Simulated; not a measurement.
# Cd2Cu2Sb8Zn, PBE: a self-consistent calculation at fixed positions

Program: an electronic-structure code (development build), plane waves with its own PAW datasets. The cell is a crystal's, with a point defect. It was generated, and needn't be a real material.

## Input

Lengths are in Å, energies in eV and positions fractional. Keys for the starting density, mixing and convergence are left out.

```yaml
crystal:
  lattice:
    - [-0.033602, 6.866175, -0.064402]
    - [6.727877, -0.033602, -0.079767]
    - [3.424389, 3.478658, -6.612897]
  atoms:
    - { symbol: Cd, position: [0.240367, 0.291545, 0.48897] }
    - { symbol: Cd, position: [0.796283, 0.734994, 0.476493] }
    - { symbol: Cu, position: [0.502126, 0.00049, 0.029029] }
    - { symbol: Cu, position: [0.99365, 0.497103, 0.02507] }
    - { symbol: Sb, position: [0.807209, 0.293345, 0.746777] }
    - { symbol: Sb, position: [0.33358, 0.426824, 0.74855] }
    - { symbol: Sb, position: [0.421536, 0.924801, 0.743847] }
    - { symbol: Sb, position: [0.935669, 0.812602, 0.722928] }
    - { symbol: Sb, position: [0.721096, 0.640715, 0.228429] }
    - { symbol: Sb, position: [0.166985, 0.667876, 0.276274] }
    - { symbol: Sb, position: [0.076055, 0.212913, 0.216411] }
    - { symbol: Sb, position: [0.58154, 0.056222, 0.239935] }
    - { symbol: Zn, position: [0.976453, 0.077154, 0.049747] }
kpoints:
  mp_grid: { grid: [3, 3, 3], shift: [0.5, 0.5, 0.5] }
magnetization:
  spin_polarized: false
scf:
  occupations: { method: fermi_dirac }
  lower_state_search: "off"
hamiltonian:
  pseudopotentials: { kind: paw }
  xc: pbe
basis:
  ecutwfc: 420
```

## Result

- Free energy: -84945.7044 eV per cell, -6534.2850 eV per atom (its zero depends on the PAW datasets)
- Energy extrapolated to zero smearing: -84945.5996 eV per cell
- Valence electrons: 210
- k-points at the start of the run: 14
- Spin: not polarised

Electrons near each atom are the smooth valence density's integral over a sphere (radii in Å: Cd 1.40, Cu 1.40, Sb 1.40, Zn 1.40). The spheres may overlap, only waves up to 11 Å⁻¹ are summed, and the values aren't ionic charges.

| Atom | Electrons |
|---|---|
| Cd 1 | 18.86 |
| Cd 2 | 19.07 |
| Cu 3 | 19.02 |
| Cu 4 | 18.99 |
| Sb 5 | 13.16 |
| Sb 6 | 13.06 |
| Sb 7 | 12.91 |
| Sb 8 | 13.00 |
| Sb 9 | 13.20 |
| Sb 10 | 13.23 |
| Sb 11 | 13.46 |
| Sb 12 | 13.32 |
| Zn 13 | 11.75 |

Long-wave Fourier components of the smooth valence density, as its integral over the cell times exp(-iG·r), in electrons:

| h k l | d, Å | Re | Im |
|---|---|---|---|
| 0 0 1 | 6.538 | 9.59 | -12.9 |
| 1 0 1 | 6.127 | 6.95 | -4.02 |
| 0 1 1 | 6.040 | 20.0 | -12.9 |
| 1 0 0 | 6.031 | 19.7 | 3.58 |
| 0 1 0 | 5.924 | 5.18 | -1.11 |
| 1 -1 0 | 4.829 | -4.83 | 8.99 |
| 1 1 1 | 4.780 | -2.80 | 5.06 |
| 1 1 2 | 3.916 | -54.0 | 2.29 |
| 1 -1 -1 | 3.891 | -56.5 | 8.34 |
| 1 -1 1 | 3.878 | -43.8 | 8.40 |
| 1 1 0 | 3.804 | -60.7 | 7.24 |
| 1 0 2 | 3.712 | 16.4 | -7.18 |
| 0 1 2 | 3.698 | -7.70 | -16.9 |
| 1 0 -1 | 3.648 | -0.81 | 12.0 |

This state isn't known to be the ground state.
